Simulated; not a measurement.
# Cr4Mn4F20Te, a composed functional: a self-consistent calculation at fixed positions

Program: an electronic-structure code (development build), plane waves with its own PAW datasets. The cell is a crystal's, with a point defect. It was generated, and needn't be a real material.

## Input

Lengths are in Å, energies in eV and positions fractional. Keys for the starting density, mixing and convergence are left out.

```yaml
crystal:
  lattice:
    - [1.261319, 3.1645, 6.801542]
    - [4.610984, -3.192311, -0.017168]
    - [3.317911, 6.367733, -6.844139]
  atoms:
    - { symbol: Cr, position: [0.986898, 0.99109, 0.002263] }
    - { symbol: Cr, position: [0.485903, 0.477488, 0.495325] }
    - { symbol: Cr, position: [0.242964, 0.760279, 0.746315] }
    - { symbol: Cr, position: [0.757274, 0.271467, 0.259601] }
    - { symbol: Mn, position: [0.371905, 0.621303, 0.122717] }
    - { symbol: Mn, position: [0.883944, 0.141025, 0.629189] }
    - { symbol: Mn, position: [0.119171, 0.875635, 0.369472] }
    - { symbol: Mn, position: [0.606254, 0.346218, 0.881928] }
    - { symbol: F, position: [0.093089, 0.911533, 0.840731] }
    - { symbol: F, position: [0.583037, 0.416172, 0.34218] }
    - { symbol: F, position: [0.424197, 0.569519, 0.679841] }
    - { symbol: F, position: [0.912258, 0.108949, 0.155626] }
    - { symbol: F, position: [0.341292, 0.667927, 0.377799] }
    - { symbol: F, position: [0.829258, 0.179245, 0.866761] }
    - { symbol: F, position: [0.092224, 0.867965, 0.574629] }
    - { symbol: F, position: [0.604576, 0.366886, 0.077707] }
    - { symbol: F, position: [0.146205, 0.800545, 0.116107] }
    - { symbol: F, position: [0.6577, 0.32043, 0.619294] }
    - { symbol: F, position: [0.382281, 0.639342, 0.915685] }
    - { symbol: F, position: [0.89036, 0.128986, 0.429825] }
    - { symbol: F, position: [0.206273, 0.276099, 0.087255] }
    - { symbol: F, position: [0.691979, 0.77701, 0.580749] }
    - { symbol: F, position: [0.091921, 0.443288, 0.708854] }
    - { symbol: F, position: [0.584658, 0.951419, 0.214785] }
    - { symbol: F, position: [0.296729, 0.248487, 0.424142] }
    - { symbol: F, position: [0.802407, 0.711123, 0.916862] }
    - { symbol: F, position: [0.427897, 0.055665, 0.788885] }
    - { symbol: F, position: [0.913272, 0.557078, 0.300126] }
    - { symbol: Te, position: [0.951376, 0.518323, 0.10145] }
kpoints:
  mp_grid: { grid: [3, 3, 2], shift: [0.5, 0.0, 0.0] }
magnetization:
  spin_polarized: false
scf:
  occupations: { method: fermi_dirac }
  lower_state_search: "off"
hamiltonian:
  pseudopotentials: { kind: paw }
  xc: { exchange: { rpw86: 0.15, pbe: 0.85 }, correlation: lyp }
total_charge: 1
basis:
  ecutwfc: 420
```

## Result

- Free energy: -52328.0282 eV per cell, -1804.4148 eV per atom (its zero depends on the PAW datasets)
- Energy extrapolated to zero smearing: -52327.1504 eV per cell
- Valence electrons: 271
- k-points at the start of the run: 10
- Spin: not polarised

Electrons near each atom are the smooth valence density's integral over a sphere (radii in Å: Cr 1.40, Mn 1.40, F 0.96, Te 1.40). The spheres may overlap, only waves up to 11 Å⁻¹ are summed, and the values aren't ionic charges.

| Atom | Electrons |
|---|---|
| Cr 1 | 14.03 |
| Cr 2 | 14.43 |
| Cr 3 | 13.84 |
| Cr 4 | 13.98 |
| Mn 5 | 13.94 |
| Mn 6 | 13.94 |
| Mn 7 | 13.90 |
| Mn 8 | 14.24 |
| F 9 | 6.71 |
| F 10 | 6.72 |
| F 11 | 6.67 |
| F 12 | 6.76 |
| F 13 | 6.70 |
| F 14 | 6.69 |
| F 15 | 6.68 |
| F 16 | 6.72 |
| F 17 | 6.81 |
| F 18 | 6.69 |
| F 19 | 6.68 |
| F 20 | 6.68 |
| F 21 | 6.66 |
| F 22 | 6.62 |
| F 23 | 6.66 |
| F 24 | 6.63 |
| F 25 | 6.71 |
| F 26 | 6.69 |
| F 27 | 6.67 |
| F 28 | 6.78 |
| Te 29 | 14.10 |

Long-wave Fourier components of the smooth valence density, as its integral over the cell times exp(-iG·r), in electrons:

| h k l | d, Å | Re | Im |
|---|---|---|---|
| 0 0 1 | 9.406 | 11.2 | -8.12 |
| 1 0 0 | 7.203 | 13.6 | 3.46 |
| 1 0 -1 | 6.814 | 6.46 | 12.0 |
| 0 1 0 | 5.535 | -16.0 | -3.34 |
| 0 1 -1 | 5.054 | -0.17 | -7.54 |
| 1 0 1 | 5.024 | 16.3 | -5.78 |
| 1 -1 0 | 4.708 | -5.69 | -6.53 |
| 0 0 2 | 4.703 | -1.69 | -9.29 |
| 1 0 -2 | 4.642 | 0.81 | 16.3 |
| 0 1 1 | 4.529 | -7.12 | 14.8 |
| 1 -1 -1 | 4.378 | -7.87 | -9.39 |
| 1 1 -1 | 4.218 | -5.43 | -6.13 |
| 1 1 0 | 4.126 | 102 | 6.01 |
| 1 -1 1 | 4.060 | -13.9 | 0.29 |

This state isn't known to be the ground state.
